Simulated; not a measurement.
# NaWO3, r2SCAN: a self-consistent calculation at fixed positions

Program: an electronic-structure code (development build), plane waves with its own PAW datasets. The cell matches entry 4124869 of the Crystallography Open Database, at 0.977 times its volume per atom.

## Input

Lengths are in Å, energies in eV and positions fractional. Keys for the starting density, mixing and convergence are left out.

```yaml
crystal:
  lattice:
    - [3.82974, 0.0, 0.0]
    - [0.0, 3.82974, 0.0]
    - [0.0, 0.0, 3.82974]
  atoms:
    - { symbol: Na, position: [0.0, 0.0, 0.0] }
    - { symbol: W, position: [0.5, 0.5, 0.5] }
    - { symbol: O, position: [0.5, 0.5, 0.0] }
    - { symbol: O, position: [0.0, 0.5, 0.5] }
    - { symbol: O, position: [0.5, 0.0, 0.5] }
kpoints:
  mp_grid: { grid: [5, 5, 5], shift: [0.0, 0.0, 0.0] }
magnetization:
  spin_polarized: false
scf:
  occupations: { method: fermi_dirac }
  lower_state_search: "off"
hamiltonian:
  pseudopotentials: { kind: paw }
  xc: r2scan
basis:
  ecutwfc: 500
```

## Result

- Free energy: -13595.1910 eV per cell, -2719.0382 eV per atom (its zero depends on the PAW datasets)
- Energy extrapolated to zero smearing: -13595.1654 eV per cell
- Valence electrons: 41
- k-points at the start of the run: 10
- Spin: not polarised

Electrons near each atom are the smooth valence density's integral over a sphere (radii in Å: Na 1.40, W 1.40, O 0.95). The spheres may overlap, only waves up to 11 Å⁻¹ are summed, and the values aren't ionic charges.

| Atom | Electrons |
|---|---|
| Na 1 | 8.25 |
| W 2 | 13.62 |
| O 3 | 5.88 |
| O 4 | 5.88 |
| O 5 | 5.88 |

Long-wave Fourier components of the smooth valence density, as its integral over the cell times exp(-iG·r), in electrons:

| h k l | d, Å | Re | Im |
|---|---|---|---|
| 0 0 1 | 3.830 | -6.80 | 0.00 |
| 0 1 0 | 3.830 | -6.80 | 0.00 |
| 1 0 0 | 3.830 | -6.80 | 0.00 |
| 0 1 1 | 2.708 | 8.50 | 0.00 |
| 0 1 -1 | 2.708 | 8.50 | 0.00 |
| 1 0 1 | 2.708 | 8.50 | 0.00 |
| 1 0 -1 | 2.708 | 8.50 | 0.00 |
| 1 1 0 | 2.708 | 8.50 | 0.00 |
| 1 -1 0 | 2.708 | 8.50 | 0.00 |
| 1 1 1 | 2.211 | 11.4 | 0.00 |
| 1 1 -1 | 2.211 | 11.4 | 0.00 |
| 1 -1 1 | 2.211 | 11.4 | 0.00 |
| 1 -1 -1 | 2.211 | 11.4 | 0.00 |
| 0 0 2 | 1.915 | 17.4 | 0.00 |

This state isn't known to be the ground state.
